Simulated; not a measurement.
# Pr2MgH6, PBE: a self-consistent calculation at fixed positions

Program: an electronic-structure code (development build), plane waves with its own PAW datasets. The cell is a known structure type with other elements put in, at an estimated volume. It was generated, and needn't be a real material.

## Input

Lengths are in Å, energies in eV and positions fractional. Keys for the starting density, mixing and convergence are left out.

```yaml
crystal:
  lattice:
    - [5.43918272, 0.0, 0.0]
    - [-2.71959186, 4.71047353, 0.0]
    - [0.0, 0.0, 4.05045447]
  atoms:
    - { symbol: Pr, position: [0.3333, 0.6667, 0.2641] }
    - { symbol: Pr, position: [0.6667, 0.3333, 0.7359] }
    - { symbol: Mg, position: [0.0, 0.0, 0.0] }
    - { symbol: H, position: [0.8221, 0.1779, 0.243] }
    - { symbol: H, position: [0.8221, 0.6442, 0.243] }
    - { symbol: H, position: [0.3558, 0.1779, 0.243] }
    - { symbol: H, position: [0.1779, 0.8221, 0.757] }
    - { symbol: H, position: [0.6442, 0.8221, 0.757] }
    - { symbol: H, position: [0.1779, 0.3558, 0.757] }
kpoints:
  mp_grid: { grid: [4, 4, 5], shift: [0.0, 0.0, 0.5] }
magnetization:
  spin_polarized: true
scf:
  occupations: { method: fermi_dirac }
hamiltonian:
  pseudopotentials: { kind: paw }
  xc: pbe
basis:
  ecutwfc: 420
```

## Result

- Free energy: -15891.8002 eV per cell, -1765.7556 eV per atom (its zero depends on the PAW datasets)
- Energy extrapolated to zero smearing: -15891.6377 eV per cell
- Valence electrons: 42
- k-points at the start of the run: 27
- Spin: collinear
- Total spin moment of the cell: about 5.9 μB

Electrons near each atom are the smooth valence density's integral over a sphere (radii in Å: Pr 1.40, Mg 1.40, H 0.66). The spheres may overlap, only waves up to 11 Å⁻¹ are summed, and the values aren't ionic charges. The spin moments are the program's own, from other spheres that don't overlap.

| Atom | Electrons | Spin moment, μB |
|---|---|---|
| Pr 1 | 10.49 | 2.33 |
| Pr 2 | 10.49 | 2.33 |
| Mg 3 | 9.21 | 0.01 |
| H 4 | 0.65 | -0.01 |
| H 5 | 0.65 | -0.01 |
| H 6 | 0.65 | -0.01 |
| H 7 | 0.65 | -0.01 |
| H 8 | 0.65 | -0.01 |
| H 9 | 0.65 | -0.01 |

Long-wave Fourier components of the smooth valence density, as its integral over the cell times exp(-iG·r), in electrons:

| h k l | d, Å | Re | Im |
|---|---|---|---|
| 1 0 0 | 4.710 | -0.08 | 0.00 |
| 0 1 0 | 4.710 | -0.08 | 0.00 |
| 1 -1 0 | 4.710 | -0.10 | 0.00 |
| 0 0 1 | 4.051 | 6.84 | 0.00 |
| 0 1 1 | 3.071 | 16.3 | 0.00 |
| 0 1 -1 | 3.071 | -0.89 | 0.00 |
| 1 0 1 | 3.071 | -0.89 | 0.00 |
| 1 0 -1 | 3.071 | 16.3 | 0.00 |
| 1 -1 1 | 3.071 | 16.3 | 0.00 |
| 1 -1 -1 | 3.071 | -0.88 | 0.00 |
| 1 1 0 | 2.720 | 15.3 | 0.00 |
| 2 -1 0 | 2.720 | 15.3 | 0.00 |
| 1 -2 0 | 2.720 | 15.3 | 0.00 |
| 2 0 0 | 2.355 | 0.78 | 0.00 |

This state isn't known to be the ground state. An open f shell has many self-consistent states, and a run often ends in a higher one.
